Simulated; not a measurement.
# PtTb2Ge4Al6, PBE: a self-consistent calculation at fixed positions

Program: an electronic-structure code (development build), plane waves with its own PAW datasets. The cell is a known structure type with other elements put in, then strained and with its atoms displaced. It was generated, and needn't be a real material.

## Input

Lengths are in Å, energies in eV and positions fractional. Keys for the starting density, mixing and convergence are left out.

```yaml
crystal:
  lattice:
    - [4.284402, 0.118058, 0.103034]
    - [-2.039959, 3.573796, -0.006361]
    - [-1.686588, 1.365235, 17.724395]
  atoms:
    - { symbol: Pt, position: [0.012407, 0.013226, 0.002926] }
    - { symbol: Tb, position: [0.372973, 0.562274, 0.298569] }
    - { symbol: Tb, position: [0.550685, 0.429573, 0.68955] }
    - { symbol: Ge, position: [0.155168, 0.867445, 0.403468] }
    - { symbol: Ge, position: [0.861888, 0.134464, 0.595964] }
    - { symbol: Al, position: [0.703508, 0.365709, 0.039508] }
    - { symbol: Al, position: [0.302077, 0.663092, 0.950731] }
    - { symbol: Al, position: [0.799997, 0.198854, 0.44173] }
    - { symbol: Al, position: [0.171304, 0.742194, 0.549919] }
    - { symbol: Ge, position: [0.747234, 0.230678, 0.200448] }
    - { symbol: Ge, position: [0.280826, 0.776557, 0.794975] }
    - { symbol: Al, position: [0.057317, 0.943411, 0.149147] }
    - { symbol: Al, position: [0.988658, 0.058652, 0.854939] }
kpoints:
  mp_grid: { grid: [5, 5, 1], shift: [0.5, 0.0, 0.5] }
magnetization:
  spin_polarized: false
scf:
  occupations: { method: fermi_dirac }
  lower_state_search: "off"
hamiltonian:
  pseudopotentials: { kind: paw }
  xc: pbe
basis:
  ecutwfc: 420
```

## Result

- Free energy: -52811.4030 eV per cell, -4062.4156 eV per atom (its zero depends on the PAW datasets)
- Energy extrapolated to zero smearing: -52810.5295 eV per cell
- Valence electrons: 130
- k-points at the start of the run: 13
- Spin: not polarised

Electrons near each atom are the smooth valence density's integral over a sphere (radii in Å: Pt 1.40, Tb 1.40, Ge 1.40, Al 1.40). The spheres may overlap, only waves up to 11 Å⁻¹ are summed, and the values aren't ionic charges.

| Atom | Electrons |
|---|---|
| Pt 1 | 17.30 |
| Tb 2 | 16.88 |
| Tb 3 | 16.86 |
| Ge 4 | 13.22 |
| Ge 5 | 13.22 |
| Al 6 | 2.25 |
| Al 7 | 2.18 |
| Al 8 | 2.10 |
| Al 9 | 2.11 |
| Ge 10 | 13.11 |
| Ge 11 | 13.06 |
| Al 12 | 2.08 |
| Al 13 | 2.03 |

Long-wave Fourier components of the smooth valence density, as its integral over the cell times exp(-iG·r), in electrons:

| h k l | d, Å | Re | Im |
|---|---|---|---|
| 0 0 1 | 17.742 | -5.88 | -0.73 |
| 0 0 2 | 8.871 | -16.3 | -2.78 |
| 0 0 3 | 5.914 | 26.9 | 1.67 |
| 0 0 4 | 4.436 | 10.6 | 0.50 |
| 1 0 0 | 3.780 | 3.78 | -7.23 |
| 1 0 -1 | 3.711 | 10.3 | 5.51 |
| 1 0 1 | 3.684 | 7.14 | -3.36 |
| 0 1 0 | 3.614 | 6.74 | -1.70 |
| 0 1 1 | 3.606 | 7.89 | -0.06 |
| 1 -1 -1 | 3.584 | -2.09 | -4.78 |
| 1 -1 0 | 3.579 | 0.48 | 4.68 |
| 0 0 5 | 3.548 | 29.6 | -4.19 |
| 1 0 -2 | 3.500 | -0.41 | 2.81 |
| 0 1 -1 | 3.480 | 10.9 | -1.23 |

This state isn't known to be the ground state.
